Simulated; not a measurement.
# AsGa2, PBE: a self-consistent calculation at fixed positions

Program: an electronic-structure code (development build), plane waves with its own PAW datasets. The cell is a known structure type with other elements put in, then strained and with its atoms displaced. It was generated, and needn't be a real material.

## Input

Lengths are in Å, energies in eV and positions fractional. Keys for the starting density, mixing and convergence are left out.

```yaml
crystal:
  lattice:
    - [1.916675, 3.317313, -0.00084]
    - [-1.916384, 3.317145, -9.2e-05]
    - [-0.000813, -0.000586, 4.165171]
  atoms:
    - { symbol: As, position: [0.016524, 0.042758, 0.971198] }
    - { symbol: Ga, position: [0.278544, 0.37269, 0.50193] }
    - { symbol: Ga, position: [0.627079, 0.680123, 0.517494] }
kpoints:
  mp_grid: { grid: [5, 5, 4], shift: [0.0, 0.0, 0.0] }
magnetization:
  spin_polarized: false
scf:
  occupations: { method: fermi_dirac }
  lower_state_search: "off"
hamiltonian:
  pseudopotentials: { kind: paw }
  xc: pbe
basis:
  ecutwfc: 420
```

## Result

- Free energy: -12420.2754 eV per cell, -4140.0918 eV per atom (its zero depends on the PAW datasets)
- Energy extrapolated to zero smearing: -12420.2539 eV per cell
- Valence electrons: 41
- k-points at the start of the run: 51
- Spin: not polarised

Electrons near each atom are the smooth valence density's integral over a sphere (radii in Å: As 1.40, Ga 1.40). The spheres may overlap, only waves up to 11 Å⁻¹ are summed, and the values aren't ionic charges.

| Atom | Electrons |
|---|---|
| As 1 | 13.82 |
| Ga 2 | 12.57 |
| Ga 3 | 12.57 |

Long-wave Fourier components of the smooth valence density, as its integral over the cell times exp(-iG·r), in electrons:

| h k l | d, Å | Re | Im |
|---|---|---|---|
| 0 0 1 | 4.165 | -9.29 | 3.42 |
| 1 0 0 | 3.319 | 2.22 | -3.65 |
| 0 1 0 | 3.319 | -0.47 | -1.03 |
| 1 1 0 | 3.317 | 1.00 | -5.04 |
| 1 0 -1 | 2.596 | 16.5 | 0.38 |
| 0 1 1 | 2.596 | 17.6 | -2.77 |
| 0 1 -1 | 2.595 | 18.2 | -4.98 |
| 1 1 -1 | 2.595 | 14.6 | -3.39 |
| 1 0 1 | 2.595 | 15.7 | 2.30 |
| 1 1 1 | 2.595 | 17.4 | -1.12 |
| 0 0 2 | 2.083 | 21.2 | 0.90 |
| 1 -1 0 | 1.917 | 18.5 | 6.98 |
| 2 1 0 | 1.916 | 18.1 | 2.34 |
| 1 2 0 | 1.915 | 18.6 | -4.53 |

This state isn't known to be the ground state.
